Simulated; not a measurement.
# PdCoO2, r2SCAN: a self-consistent calculation at fixed positions

Program: an electronic-structure code (development build), plane waves with its own PAW datasets. The cell is strained, with displaced atoms. It was generated, and needn't be a real material.

## Input

Lengths are in Å, energies in eV and positions fractional. Keys for the starting density, mixing and convergence are left out.

```yaml
crystal:
  lattice:
    - [1.374612, 2.389068, -0.033901]
    - [-1.402184, 2.404986, -0.01173]
    - [-0.037255, -1.653208, 5.781881]
  atoms:
    - { symbol: Pd, position: [0.018078, 0.982424, 0.981812] }
    - { symbol: Co, position: [0.507082, 0.46226, 0.507125] }
    - { symbol: O, position: [0.214539, 0.017595, 0.341353] }
    - { symbol: O, position: [0.930441, 0.877253, 0.694492] }
kpoints:
  mp_grid: { grid: [7, 7, 3], shift: [0.5, 0.0, 0.5] }
magnetization:
  spin_polarized: true
scf:
  occupations: { method: fermi_dirac }
hamiltonian:
  pseudopotentials: { kind: paw }
  xc: r2scan
basis:
  ecutwfc: 500
```

## Result

- Free energy: -13251.5574 eV per cell, -3312.8893 eV per atom (its zero depends on the PAW datasets)
- Energy extrapolated to zero smearing: -13251.5510 eV per cell
- Valence electrons: 47
- k-points at the start of the run: 74
- Spin: collinear, with every site's spin moment under 0.01 μB

Electrons near each atom are the smooth valence density's integral over a sphere (radii in Å: Pd 1.40, Co 1.39, O 0.95). The spheres may overlap, only waves up to 11 Å⁻¹ are summed, and the values aren't ionic charges.

| Atom | Electrons |
|---|---|
| Pd 1 | 18.21 |
| Co 2 | 18.31 |
| O 3 | 5.84 |
| O 4 | 6.04 |

Long-wave Fourier components of the smooth valence density, as its integral over the cell times exp(-iG·r), in electrons:

| h k l | d, Å | Re | Im |
|---|---|---|---|
| 0 0 1 | 5.765 | -4.58 | 3.01 |
| 0 0 2 | 2.883 | 18.2 | 2.64 |
| 0 1 0 | 2.393 | 4.92 | 0.63 |
| 1 1 -1 | 2.380 | 4.20 | -3.73 |
| 1 0 0 | 2.360 | 2.34 | -2.57 |
| 0 1 -1 | 2.323 | 19.2 | 2.89 |
| 1 0 -1 | 2.318 | 22.3 | -3.04 |
| 1 1 0 | 2.298 | 21.0 | 1.81 |
| 1 1 -2 | 2.113 | 11.5 | 0.36 |
| 0 1 1 | 2.112 | 12.7 | 2.62 |
| 1 0 1 | 2.071 | 12.4 | 2.50 |
| 1 0 -2 | 1.988 | -8.46 | -1.56 |
| 0 1 -2 | 1.976 | -6.22 | -6.71 |
| 1 1 1 | 1.952 | -7.72 | 0.78 |

This state isn't known to be the ground state.
